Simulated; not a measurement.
# SnAuEr, r2SCAN: a self-consistent calculation at fixed positions

Program: an electronic-structure code (development build), plane waves with its own PAW datasets. The cell is a known structure type with other elements put in, at an estimated volume. It was generated, and needn't be a real material.

## Input

Lengths are in Å, energies in eV and positions fractional. Keys for the starting density, mixing and convergence are left out.

```yaml
crystal:
  lattice:
    - [0.0, 3.262533, 3.262533]
    - [3.262533, 0.0, 3.262533]
    - [3.262533, 3.262533, 0.0]
  atoms:
    - { symbol: Sn, position: [0.0, 0.0, 0.0] }
    - { symbol: Au, position: [0.25, 0.25, 0.25] }
    - { symbol: Er, position: [0.5, 0.5, 0.5] }
kpoints:
  mp_grid: { grid: [5, 5, 5], shift: [0.0, 0.0, 0.0] }
magnetization:
  spin_polarized: false
scf:
  occupations: { method: fermi_dirac }
  lower_state_search: standard
hamiltonian:
  pseudopotentials: { kind: paw }
  xc: r2scan
basis:
  ecutwfc: 500
```

## Result

- Free energy: -31301.1632 eV per cell, -10433.7211 eV per atom (its zero depends on the PAW datasets)
- Energy extrapolated to zero smearing: -31300.9591 eV per cell
- Valence electrons: 55
- k-points at the start of the run: 63 (the crystal's symmetry wasn't imposed)
- Spin: not polarised

Electrons near each atom are the smooth valence density's integral over a sphere (radii in Å: Sn 1.40, Au 1.40, Er 1.40). The spheres may overlap, only waves up to 11 Å⁻¹ are summed, and the values aren't ionic charges.

| Atom | Electrons |
|---|---|
| Sn 1 | 12.39 |
| Au 2 | 18.14 |
| Er 3 | 20.07 |

Long-wave Fourier components of the smooth valence density, as its integral over the cell times exp(-iG·r), in electrons:

| h k l | d, Å | Re | Im |
|---|---|---|---|
| 0 1 0 | 3.767 | -6.79 | -13.9 |
| 1 0 0 | 3.767 | -6.79 | -13.9 |
| 0 0 1 | 3.767 | -6.79 | -13.9 |
| 1 1 1 | 3.767 | -6.79 | 13.9 |
| 0 1 1 | 3.263 | 11.5 | 0.00 |
| 1 0 1 | 3.263 | 11.5 | 0.00 |
| 1 1 0 | 3.263 | 11.5 | 0.00 |
| 0 1 -1 | 2.307 | 26.8 | 0.00 |
| 1 0 -1 | 2.307 | 26.8 | 0.00 |
| 1 -1 0 | 2.307 | 26.8 | 0.00 |
| 1 1 2 | 2.307 | 26.8 | 0.00 |
| 1 2 1 | 2.307 | 26.8 | 0.00 |
| 2 1 1 | 2.307 | 26.8 | 0.00 |
| 0 2 1 | 1.967 | -4.99 | 6.73 |

This state isn't known to be the ground state.
